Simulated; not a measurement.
# S2CuCr, r2SCAN +U: a self-consistent calculation at fixed positions

Program: an electronic-structure code (development build), plane waves with its own PAW datasets. The cell matches entry 1525528 of the Crystallography Open Database, at 1.032 times its volume per atom.

## Input

Lengths are in Å, energies in eV and positions fractional. Keys for the starting density, mixing and convergence are left out.

```yaml
crystal:
  lattice:
    - [1.75947088, 1.0158342, 6.29475214]
    - [-1.75947088, 1.0158342, 6.29475214]
    - [0.0, -2.03165829, 6.29475214]
  atoms:
    - { symbol: S, position: [0.735, 0.735, 0.735] }
    - { symbol: S, position: [0.2579, 0.2579, 0.2579] }
    - { symbol: Cu, position: [0.8517, 0.8517, 0.8517], spin: 1.0 }
    - { symbol: Cr, position: [0.0, 0.0, 0.0], spin: -3.0 }
kpoints:
  mp_grid: { grid: [6, 6, 6], shift: [0.0, 0.0, 0.0] }
magnetization:
  spin_polarized: true
scf:
  occupations: { method: fermi_dirac }
hamiltonian:
  pseudopotentials: { kind: paw }
  xc: r2scan
  hubbard:
    projectors: all-electron-ortho-atomic
    sites:
      - { species: Cr, l: d, u_eff: 4.41 }
      - { species: Cu, l: d, u_eff: 2.62 }
basis:
  ecutwfc: 500
```

## Result

- Free energy: -11825.9616 eV per cell, -2956.4904 eV per atom (its zero depends on the PAW datasets)
- Energy extrapolated to zero smearing: -11825.9598 eV per cell
- Valence electrons: 45
- k-points at the start of the run: 32
- Spin: collinear
- Total spin moment of the cell: about -3.0 μB

Electrons near each atom are the smooth valence density's integral over a sphere (radii in Å: S 1.32, Cu 1.40, Cr 1.40). The spheres may overlap, only waves up to 11 Å⁻¹ are summed, and the values aren't ionic charges. The spin moments are the program's own, from other spheres that don't overlap.

| Atom | Electrons | Spin moment, μB |
|---|---|---|
| S 1 | 5.53 | 0.21 |
| S 2 | 5.53 | 0.15 |
| Cu 3 | 18.59 | 0.07 |
| Cr 4 | 13.28 | -3.13 |

Long-wave Fourier components of the smooth valence density, as its integral over the cell times exp(-iG·r), in electrons:

| h k l | d, Å | Re | Im |
|---|---|---|---|
| 1 1 1 | 6.295 | -2.05 | 6.11 |
| 2 2 2 | 3.147 | 15.9 | -10.2 |
| 0 1 0 | 3.009 | 17.7 | 11.7 |
| 1 0 0 | 3.009 | 17.7 | 11.7 |
| 0 0 1 | 3.009 | 17.7 | 11.7 |
| 0 1 1 | 2.900 | 0.04 | 13.5 |
| 1 0 1 | 2.900 | 0.04 | 13.5 |
| 1 1 0 | 2.900 | 0.04 | 13.5 |
| 1 1 2 | 2.560 | 0.69 | -7.14 |
| 1 2 1 | 2.560 | 0.69 | -7.14 |
| 2 1 1 | 2.560 | 0.69 | -7.14 |
| 1 2 2 | 2.372 | 6.00 | -13.0 |
| 2 1 2 | 2.372 | 6.00 | -13.0 |
| 2 2 1 | 2.372 | 6.00 | -13.0 |

This state isn't known to be the ground state.
